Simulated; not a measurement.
# B6, a composed functional: a self-consistent calculation at fixed positions

Program: an electronic-structure code (development build), plane waves with its own PAW datasets. The cell is a crystal's, with a point defect. It was generated, and needn't be a real material.

## Input

Lengths are in Å, energies in eV and positions fractional. Keys for the starting density, mixing and convergence are left out.

```yaml
crystal:
  lattice:
    - [4.090175, 0.078199, -0.004979]
    - [0.078199, 4.094485, -0.036937]
    - [-0.004979, -0.036937, 4.174988]
  atoms:
    - { symbol: B, position: [0.201796, 0.501036, 0.528125] }
    - { symbol: B, position: [0.452316, 0.189856, 0.531357] }
    - { symbol: B, position: [0.805146, 0.492683, 0.525599] }
    - { symbol: B, position: [0.518999, 0.799666, 0.483106] }
    - { symbol: B, position: [0.512374, 0.481419, 0.231783] }
    - { symbol: B, position: [0.494238, 0.537146, 0.804594] }
kpoints:
  mp_grid: { grid: [3, 3, 3], shift: [0, 0, 0] }
magnetization:
  spin_polarized: false
scf:
  occupations: { method: fermi_dirac }
hamiltonian:
  pseudopotentials: { kind: paw }
  xc: { exchange: pbe, correlation: pbe, exx: { coeff: 0.323 } }
basis:
  ecutwfc: 420
```

## Result

The hybrid ran on the mesh above. Its free energy and density were then corrected to a 5×5×4 mesh, by adding the change that a PBE run showed between the two meshes.

- Free energy: -932.0536 eV per cell, -155.3423 eV per atom (its zero depends on the PAW datasets)
- Valence electrons: 18
- k-points at the start of the run: 14
- Spin: not polarised

Electrons near each atom are the smooth valence density's integral over a sphere (radii in Å: B 1.15). The spheres may overlap, only waves up to 11 Å⁻¹ are summed, and the values aren't ionic charges.

| Atom | Electrons |
|---|---|
| B 1 | 3.67 |
| B 2 | 3.44 |
| B 3 | 3.48 |
| B 4 | 3.58 |
| B 5 | 3.41 |
| B 6 | 3.37 |

Long-wave Fourier components of the smooth valence density, as its integral over the cell times exp(-iG·r), in electrons:

| h k l | d, Å | Re | Im |
|---|---|---|---|
| 0 0 1 | 4.175 | -7.00 | 0.73 |
| 0 1 0 | 4.092 | -6.52 | 0.21 |
| 1 0 0 | 4.088 | -6.44 | -0.32 |
| 1 1 0 | 2.949 | 0.35 | -0.37 |
| 0 1 -1 | 2.949 | 1.29 | 0.39 |
| 1 0 -1 | 2.924 | 0.85 | 0.15 |
| 1 0 1 | 2.918 | 1.46 | 0.41 |
| 0 1 1 | 2.897 | 1.13 | -0.26 |
| 1 -1 0 | 2.838 | 1.34 | 0.17 |
| 1 1 -1 | 2.425 | 2.06 | 0.33 |
| 1 1 1 | 2.393 | 1.85 | -0.18 |
| 1 -1 1 | 2.359 | 1.09 | -0.17 |
| 1 -1 -1 | 2.335 | 1.33 | 0.12 |
| 0 0 2 | 2.087 | 1.56 | -0.33 |

This state isn't known to be the ground state.
